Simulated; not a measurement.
# Te4S2Be2, r2SCAN: a self-consistent calculation at fixed positions

Program: an electronic-structure code (development build), plane waves with its own PAW datasets. The cell is a known structure type with other elements put in, at an estimated volume, with no exact symmetry. It was generated, and needn't be a real material.

## Input

Lengths are in Å, energies in eV and positions fractional. Keys for the starting density, mixing and convergence are left out.

```yaml
crystal:
  lattice:
    - [4.03622052, 0.11306574, -0.0825312]
    - [1.6838082, -11.76760812, -0.12052091]
    - [0.08276007, -0.02687956, -4.09539608]
  atoms:
    - { symbol: Te, position: [0.961807, 0.145563, 0.777469] }
    - { symbol: Te, position: [0.090804, 0.829756, 0.254881] }
    - { symbol: Te, position: [0.588968, 0.856704, 0.815279] }
    - { symbol: Te, position: [0.405592, 0.142327, 0.233188] }
    - { symbol: S, position: [0.27777, 0.414073, 0.760499] }
    - { symbol: S, position: [0.694364, 0.605977, 0.22514] }
    - { symbol: Be, position: [0.232766, 0.627314, 0.733648] }
    - { symbol: Be, position: [0.804351, 0.346594, 0.176675] }
kpoints:
  mp_grid: { grid: [5, 2, 5], shift: [0.0, 0.0, 0.5] }
magnetization:
  spin_polarized: false
scf:
  occupations: { method: fermi_dirac }
  lower_state_search: "off"
hamiltonian:
  pseudopotentials: { kind: paw }
  xc: r2scan
basis:
  ecutwfc: 500
```

## Result

- Free energy: -29971.7146 eV per cell, -3746.4643 eV per atom (its zero depends on the PAW datasets)
- Energy extrapolated to zero smearing: -29971.6214 eV per cell
- Valence electrons: 80
- k-points at the start of the run: 26
- Spin: not polarised

Electrons near each atom are the smooth valence density's integral over a sphere (radii in Å: Te 1.40, S 1.32, Be 1.31). The spheres may overlap, only waves up to 11 Å⁻¹ are summed, and the values aren't ionic charges.

| Atom | Electrons |
|---|---|
| Te 1 | 14.18 |
| Te 2 | 14.13 |
| Te 3 | 14.15 |
| Te 4 | 14.18 |
| S 5 | 5.05 |
| S 6 | 5.05 |
| Be 7 | 0.99 |
| Be 8 | 0.94 |

Long-wave Fourier components of the smooth valence density, as its integral over the cell times exp(-iG·r), in electrons:

| h k l | d, Å | Re | Im |
|---|---|---|---|
| 0 1 0 | 11.809 | 24.1 | 1.76 |
| 0 2 0 | 5.905 | -13.6 | -2.21 |
| 0 0 1 | 4.093 | 8.67 | -0.90 |
| 1 0 0 | 4.009 | -0.19 | -4.05 |
| 0 3 0 | 3.936 | -39.2 | -5.32 |
| 1 1 0 | 3.935 | -4.41 | -2.19 |
| 0 1 1 | 3.885 | 8.78 | 0.97 |
| 0 1 -1 | 3.849 | -1.33 | 0.28 |
| 1 -1 0 | 3.672 | 5.76 | 0.17 |
| 1 2 0 | 3.507 | -3.10 | -0.43 |
| 0 2 1 | 3.387 | -7.06 | 4.88 |
| 0 2 -1 | 3.340 | 4.34 | -2.92 |
| 1 -2 0 | 3.155 | -4.39 | 3.16 |
| 1 3 0 | 2.983 | -10.8 | -0.24 |

This state isn't known to be the ground state.
